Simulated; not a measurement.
# U2, BLYP: a self-consistent calculation at fixed positions

Program: an electronic-structure code (development build), plane waves with its own PAW datasets. The cell is a known structure type with other elements put in, at an estimated volume. It was generated, and needn't be a real material.

## Input

Lengths are in Å, energies in eV and positions fractional. Keys for the starting density, mixing and convergence are left out.

```yaml
crystal:
  lattice:
    - [1.766902, 3.060363, 0.0]
    - [-1.766902, 3.060363, 0.0]
    - [0.0, 0.0, 5.606207]
  atoms:
    - { symbol: U, position: [0.3333, 0.3334, 0.25], spin: 2.0 }
    - { symbol: U, position: [0.6666, 0.6667, 0.75], spin: 2.0 }
kpoints:
  mp_grid: { grid: [6, 6, 3], shift: [0.0, 0.0, 0.5] }
magnetization:
  spin_polarized: true
scf:
  occupations: { method: fermi_dirac }
hamiltonian:
  pseudopotentials: { kind: paw }
  xc: blyp
basis:
  ecutwfc: 420
```

## Result

- Free energy: -28244.6122 eV per cell, -14122.3061 eV per atom (its zero depends on the PAW datasets)
- Energy extrapolated to zero smearing: -28244.4286 eV per cell
- Valence electrons: 28
- k-points at the start of the run: 26
- Spin: collinear
- Total spin moment of the cell: about 4.3 μB

Electrons near each atom are the smooth valence density's integral over a sphere (radii in Å: U 1.40). The spheres may overlap, only waves up to 11 Å⁻¹ are summed, and the values aren't ionic charges. The spin moments are the program's own, from other spheres that don't overlap.

| Atom | Electrons | Spin moment, μB |
|---|---|---|
| U 1 | 10.96 | 1.98 |
| U 2 | 10.96 | 1.98 |

Long-wave Fourier components of the smooth valence density, as the integral over the cell of the density times exp(-iG·r), in electrons:

| h k l | d, Å | Re | Im |
|---|---|---|---|
| 1 0 0 | 3.060 | -5.67 | 0.00 |
| 0 1 0 | 3.060 | -5.67 | 0.00 |
| 1 1 0 | 3.060 | -5.66 | 0.00 |
| 0 0 2 | 2.803 | -9.63 | 0.00 |
| 1 0 1 | 2.686 | -7.68 | 0.00 |
| 1 0 -1 | 2.686 | 7.68 | 0.00 |
| 0 1 1 | 2.686 | -7.68 | 0.00 |
| 0 1 -1 | 2.686 | 7.68 | 0.00 |
| 1 1 1 | 2.686 | 7.68 | 0.00 |
| 1 1 -1 | 2.686 | -7.68 | 0.00 |
| 0 1 2 | 2.067 | 2.33 | 0.00 |
| 0 1 -2 | 2.067 | 2.33 | 0.00 |
| 1 0 2 | 2.067 | 2.33 | 0.00 |
| 1 0 -2 | 2.067 | 2.33 | 0.00 |

This state isn't known to be the ground state. An open f shell has many self-consistent states, and a run often ends in a higher one.
